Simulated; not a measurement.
# V4Ga10, r2SCAN: a self-consistent calculation at fixed positions

Program: an electronic-structure code (development build), plane waves with its own PAW datasets. The cell is strained, with displaced atoms. It was generated, and needn't be a real material.

## Input

Lengths are in Å, energies in eV and positions fractional. Keys for the starting density, mixing and convergence are left out.

```yaml
crystal:
  lattice:
    - [9.104407, -0.012968, -0.019247]
    - [-0.012968, 9.075278, 0.019223]
    - [-0.00578, 0.005773, 2.718734]
  atoms:
    - { symbol: V, position: [0.323439, 0.834754, 0.494891] }
    - { symbol: V, position: [0.193608, 0.315232, 0.527365] }
    - { symbol: V, position: [0.657668, 0.18056, 0.498283] }
    - { symbol: V, position: [0.818727, 0.649483, 0.53758] }
    - { symbol: Ga, position: [0.296079, 0.575572, 0.0108] }
    - { symbol: Ga, position: [0.440949, 0.280795, 0.961934] }
    - { symbol: Ga, position: [0.695888, 0.444969, 0.962709] }
    - { symbol: Ga, position: [0.563937, 0.693426, 0.948908] }
    - { symbol: Ga, position: [0.799843, 0.926796, 0.999036] }
    - { symbol: Ga, position: [0.936447, 0.1941, 0.940189] }
    - { symbol: Ga, position: [0.216492, 0.04007, 0.975721] }
    - { symbol: Ga, position: [0.07406, 0.793716, 0.006475] }
    - { symbol: Ga, position: [0.48809, 0.990758, 0.970578] }
    - { symbol: Ga, position: [0.009901, 0.506005, 0.969227] }
kpoints:
  mp_grid: { grid: [2, 2, 7], shift: [0.5, 0.0, 0.5] }
magnetization:
  spin_polarized: false
scf:
  occupations: { method: cold, width: 0.1656 }
  lower_state_search: "off"
hamiltonian:
  pseudopotentials: { kind: paw }
  xc: r2scan
basis:
  ecutwfc: 500
```

## Result

- Free energy: -49572.9963 eV per cell, -3540.9283 eV per atom (its zero depends on the PAW datasets)
- Energy extrapolated to zero smearing: -49572.9941 eV per cell
- Valence electrons: 182
- k-points at the start of the run: 14
- Spin: not polarised

Electrons near each atom are the smooth valence density's integral over a sphere (radii in Å: V 1.40, Ga 1.40). The spheres may overlap, only waves up to 11 Å⁻¹ are summed, and the values aren't ionic charges.

| Atom | Electrons |
|---|---|
| V 1 | 12.48 |
| V 2 | 12.07 |
| V 3 | 12.20 |
| V 4 | 12.26 |
| Ga 5 | 12.13 |
| Ga 6 | 12.30 |
| Ga 7 | 12.27 |
| Ga 8 | 12.19 |
| Ga 9 | 12.01 |
| Ga 10 | 11.96 |
| Ga 11 | 12.33 |
| Ga 12 | 12.16 |
| Ga 13 | 12.45 |
| Ga 14 | 12.26 |

Long-wave Fourier components of the smooth valence density, as its integral over the cell times exp(-iG·r), in electrons:

| h k l | d, Å | Re | Im |
|---|---|---|---|
| 1 0 0 | 9.104 | -4.52 | -3.69 |
| 0 1 0 | 9.075 | 0.63 | 2.89 |
| 1 -1 0 | 6.436 | -9.83 | -8.08 |
| 1 1 0 | 6.418 | -7.21 | -2.75 |
| 2 0 0 | 4.552 | -10.5 | -0.15 |
| 0 2 0 | 4.538 | -5.60 | -3.55 |
| 2 -1 0 | 4.074 | 7.82 | 8.28 |
| 1 -2 0 | 4.066 | -9.18 | 1.55 |
| 2 1 0 | 4.064 | -6.00 | 1.98 |
| 1 2 0 | 4.056 | 14.4 | 1.15 |
| 2 -2 0 | 3.218 | -15.1 | 7.09 |
| 2 2 0 | 3.209 | -12.8 | -1.29 |
| 3 0 0 | 3.035 | 0.85 | 4.04 |
| 0 3 0 | 3.025 | 0.05 | 16.1 |

This state isn't known to be the ground state.
